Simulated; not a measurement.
# LaFeO3, a composed functional: a self-consistent calculation at fixed positions

Program: an electronic-structure code (development build), plane waves with its own PAW datasets. The cell is a known structure type with other elements put in, at an estimated volume. It was generated, and needn't be a real material.

## Input

Lengths are in Å, energies in eV and positions fractional. Keys for the starting density, mixing and convergence are left out.

```yaml
crystal:
  lattice:
    - [3.7880689, 0.0, 0.0]
    - [0.0, 3.7880689, 0.0]
    - [0.0, 0.0, 3.7880689]
  atoms:
    - { symbol: La, position: [0.0, 0.0, 0.0] }
    - { symbol: Fe, position: [0.5, 0.5, 0.5], spin: 4.0 }
    - { symbol: O, position: [0.5, 0.5, 0.0] }
    - { symbol: O, position: [0.0, 0.5, 0.5] }
    - { symbol: O, position: [0.5, 0.0, 0.5] }
kpoints:
  mp_grid: { grid: [3, 3, 3], shift: [0, 0, 0] }
magnetization:
  spin_polarized: true
scf:
  occupations: { method: fermi_dirac }
hamiltonian:
  pseudopotentials: { kind: paw }
  xc:
    exchange: pbe
    correlation: pbe
    exx: { coeff: 0.189, omega: 0.195 }
basis:
  ecutwfc: 420
```

## Result

The hybrid ran on the mesh above. Its free energy and density were then corrected to a 5×5×5 mesh, by adding the change that a PBE run showed between the two meshes.

- Free energy: -12439.0815 eV per cell, -2487.8163 eV per atom (its zero depends on the PAW datasets)
- Valence electrons: 45
- Spin: collinear
- Total spin moment of the cell: about 2.4 μB

Electrons near each atom are the smooth valence density's integral over a sphere (radii in Å: La 1.40, Fe 1.40, O 0.95). The spheres may overlap, only waves up to 11 Å⁻¹ are summed, and the values aren't ionic charges. The spin moments are the program's own, from other spheres that don't overlap.

| Atom | Electrons | Spin moment, μB |
|---|---|---|
| La 1 | 8.11 | 0.00 |
| Fe 2 | 17.16 | 2.60 |
| O 3 | 5.78 | 0.01 |
| O 4 | 5.78 | 0.01 |
| O 5 | 5.78 | 0.01 |

Long-wave Fourier components of the smooth valence density, as the integral over the cell of the density times exp(-iG·r), in electrons:

| h k l | d, Å | Re | Im |
|---|---|---|---|
| 0 0 1 | 3.788 | -12.1 | 0.00 |
| 0 1 0 | 3.788 | -12.1 | 0.00 |
| 1 0 0 | 3.788 | -12.1 | 0.00 |
| 0 1 1 | 2.679 | 9.65 | 0.00 |
| 0 1 -1 | 2.679 | 9.53 | 0.00 |
| 1 0 1 | 2.679 | 9.65 | 0.00 |
| 1 0 -1 | 2.679 | 9.53 | 0.00 |
| 1 1 0 | 2.679 | 9.53 | 0.00 |
| 1 -1 0 | 2.679 | 9.65 | 0.00 |
| 1 1 1 | 2.187 | 3.08 | 0.00 |
| 1 1 -1 | 2.187 | 3.20 | 0.00 |
| 1 -1 1 | 2.187 | 3.08 | 0.00 |
| 1 -1 -1 | 2.187 | 3.08 | 0.00 |
| 0 0 2 | 1.894 | 17.4 | 0.00 |

This state isn't known to be the ground state. The atoms' spin moments are those before the correction to the finer mesh. A hybrid can settle in a wrong state on a partly filled d or f shell, so these values are doubtful.
